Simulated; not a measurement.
# Ti3MgHf2, a composed functional: a self-consistent calculation at fixed positions

Program: an electronic-structure code (development build), plane waves with its own PAW datasets. The cell is a known structure type with other elements put in, at an estimated volume. It was generated, and needn't be a real material.

## Input

Lengths are in Å, energies in eV and positions fractional. Keys for the starting density, mixing and convergence are left out.

```yaml
crystal:
  lattice:
    - [3.571621, 0.0, 0.0]
    - [0.0, 3.571621, 0.0]
    - [0.0, 0.0, 7.827676]
  atoms:
    - { symbol: Ti, position: [0.5, 0.5, 0.0] }
    - { symbol: Mg, position: [0.0, 0.0, 0.0] }
    - { symbol: Hf, position: [0.0, 0.5, 0.734] }
    - { symbol: Hf, position: [0.5, 0.0, 0.266] }
    - { symbol: Ti, position: [0.0, 0.5, 0.382] }
    - { symbol: Ti, position: [0.5, 0.0, 0.618] }
kpoints:
  mp_grid: { grid: [5, 5, 3], shift: [0.5, 0.5, 0.0] }
magnetization:
  spin_polarized: false
scf:
  occupations: { method: fermi_dirac, width: 0.0399 }
  lower_state_search: "off"
hamiltonian:
  pseudopotentials: { kind: paw }
  xc: { exchange: r2scan, correlation: pbesol }
basis:
  ecutwfc: 500
```

## Result

- Free energy: -40937.0007 eV per cell, -6822.8334 eV per atom (its zero depends on the PAW datasets)
- Energy extrapolated to zero smearing: -40936.9840 eV per cell
- Valence electrons: 98
- k-points at the start of the run: 12
- Spin: not polarised

Electrons near each atom are the smooth valence density's integral over a sphere (radii in Å: Ti 1.40, Mg 1.40, Hf 1.40). The spheres may overlap, only waves up to 11 Å⁻¹ are summed, and the values aren't ionic charges.

| Atom | Electrons |
|---|---|
| Ti 1 | 11.20 |
| Mg 2 | 9.69 |
| Hf 3 | 24.44 |
| Hf 4 | 24.44 |
| Ti 5 | 11.08 |
| Ti 6 | 11.08 |

Long-wave Fourier components of the smooth valence density, as its integral over the cell times exp(-iG·r), in electrons:

| h k l | d, Å | Re | Im |
|---|---|---|---|
| 0 0 1 | 7.828 | -0.73 | 0.00 |
| 0 0 2 | 3.914 | -21.3 | 0.00 |
| 0 1 0 | 3.572 | -0.59 | 0.00 |
| 1 0 0 | 3.572 | -0.59 | 0.00 |
| 0 1 1 | 3.249 | -0.39 | -26.0 |
| 0 1 -1 | 3.249 | -0.39 | 26.0 |
| 1 0 1 | 3.249 | -0.39 | 26.0 |
| 1 0 -1 | 3.249 | -0.39 | -26.0 |
| 0 1 2 | 2.638 | 0.18 | -6.67 |
| 0 1 -2 | 2.638 | 0.18 | 6.67 |
| 1 0 2 | 2.638 | 0.18 | 6.67 |
| 1 0 -2 | 2.638 | 0.18 | -6.67 |
| 0 0 3 | 2.609 | 30.2 | 0.00 |
| 1 1 0 | 2.526 | -30.3 | 0.00 |

This state isn't known to be the ground state.
